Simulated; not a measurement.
# Li4Re2O12Ni2, PBE +U: a self-consistent calculation at fixed positions

Program: an electronic-structure code (development build), plane waves with its own PAW datasets. The cell is a known structure type with other elements put in, at an estimated volume. It was generated, and needn't be a real material.

## Input

Lengths are in Å, energies in eV and positions fractional. Keys for the starting density, mixing and convergence are left out.

```yaml
crystal:
  lattice:
    - [3.49067561, 6.98135121, 3.49067561]
    - [3.49067561, 0.0, 3.49067561]
    - [-3.49067561, 0.0, 3.49067561]
  atoms:
    - { symbol: Li, position: [0.25, 0.25, 0.0], spin: 0.0 }
    - { symbol: Li, position: [0.75, 0.25, 0.5], spin: 0.0 }
    - { symbol: Li, position: [0.25, 0.75, 0.5], spin: 0.0 }
    - { symbol: Li, position: [0.75, 0.75, 0.0], spin: 0.0 }
    - { symbol: Re, position: [0.0, 0.0, 0.0], spin: 2.0 }
    - { symbol: Re, position: [0.5, 0.0, 0.5], spin: -2.0 }
    - { symbol: O, position: [0.0, 0.2425, 0.7575], spin: 0.0 }
    - { symbol: O, position: [0.5, 0.2425, 0.2575], spin: 0.0 }
    - { symbol: O, position: [0.2425, 0.7575, 0.0], spin: 0.0 }
    - { symbol: O, position: [0.7425, 0.7575, 0.5], spin: 0.0 }
    - { symbol: O, position: [0.0, 0.7575, 0.2425], spin: 0.0 }
    - { symbol: O, position: [0.5, 0.7575, 0.7425], spin: 0.0 }
    - { symbol: O, position: [0.2575, 0.2425, 0.5], spin: 0.0 }
    - { symbol: O, position: [0.7575, 0.2425, 0.0], spin: 0.0 }
    - { symbol: O, position: [0.0, 0.2425, 0.2425], spin: 0.0 }
    - { symbol: O, position: [0.5, 0.2425, 0.7425], spin: 0.0 }
    - { symbol: O, position: [0.0, 0.7575, 0.7575], spin: 0.0 }
    - { symbol: O, position: [0.5, 0.7575, 0.2575], spin: 0.0 }
    - { symbol: Ni, position: [0.0, 0.5, 0.5], spin: 2.0 }
    - { symbol: Ni, position: [0.5, 0.5, 0.0], spin: -2.0 }
kpoints:
  mp_grid: { grid: [3, 5, 4], shift: [0.5, 0.5, 0.5] }
magnetization:
  spin_polarized: true
scf:
  occupations: { method: fermi_dirac }
hamiltonian:
  pseudopotentials: { kind: paw }
  xc: pbe
  hubbard: { projectors: atomic, sites: [{ species: Ni, l: d, u_eff: 1.41 }] }
basis:
  ecutwfc: 420
```

## Result

- Free energy: -41028.7368 eV per cell, -2051.4368 eV per atom (its zero depends on the PAW datasets)
- Energy extrapolated to zero smearing: -41028.7033 eV per cell
- Valence electrons: 150
- k-points at the start of the run: 16
- Spin: collinear
- Total spin moment of the cell: about 0.0 μB

Electrons near each atom are the smooth valence density's integral over a sphere (radii in Å: Li 1.40, Re 1.40, O 0.95, Ni 1.38). The spheres may overlap, only waves up to 11 Å⁻¹ are summed, and the values aren't ionic charges. The spin moments are the program's own, from other spheres that don't overlap.

| Atom | Electrons | Spin moment, μB |
|---|---|---|
| Li 1 | 2.60 | 0.00 |
| Li 2 | 2.60 | 0.00 |
| Li 3 | 2.60 | 0.00 |
| Li 4 | 2.60 | 0.00 |
| Re 5 | 18.10 | 0.01 |
| Re 6 | 18.10 | -0.01 |
| O 7 | 6.04 | 0.02 |
| O 8 | 6.04 | -0.02 |
| O 9 | 6.04 | -0.02 |
| O 10 | 6.04 | 0.02 |
| O 11 | 6.04 | 0.02 |
| O 12 | 6.04 | -0.02 |
| O 13 | 6.04 | 0.02 |
| O 14 | 6.04 | -0.02 |
| O 15 | 6.04 | 0.02 |
| O 16 | 6.04 | -0.02 |
| O 17 | 6.04 | 0.02 |
| O 18 | 6.04 | -0.02 |
| Ni 19 | 20.02 | 0.79 |
| Ni 20 | 20.02 | -0.79 |

Long-wave Fourier components of the smooth valence density, as its integral over the cell times exp(-iG·r), in electrons:

| h k l | d, Å | Re | Im |
|---|---|---|---|
| 1 0 -1 | 4.031 | -6.69 | 0.00 |
| 2 1 0 | 4.031 | -6.69 | 0.00 |
| 0 1 0 | 4.031 | -6.69 | 0.00 |
| 1 0 1 | 4.031 | -6.69 | 0.00 |
| 1 1 1 | 3.491 | 58.7 | 0.00 |
| 1 1 -1 | 3.491 | 58.7 | 0.00 |
| 2 0 0 | 3.491 | 58.7 | 0.00 |
| 0 0 2 | 2.468 | 27.9 | 0.00 |
| 2 2 0 | 2.468 | 27.9 | 0.00 |
| 3 1 -1 | 2.468 | 27.9 | 0.00 |
| 1 -1 -1 | 2.468 | 27.9 | 0.00 |
| 3 1 1 | 2.468 | 27.9 | 0.00 |
| 1 -1 1 | 2.468 | 27.9 | 0.00 |
| 0 1 2 | 2.105 | -12.4 | 0.00 |

This state isn't known to be the ground state.
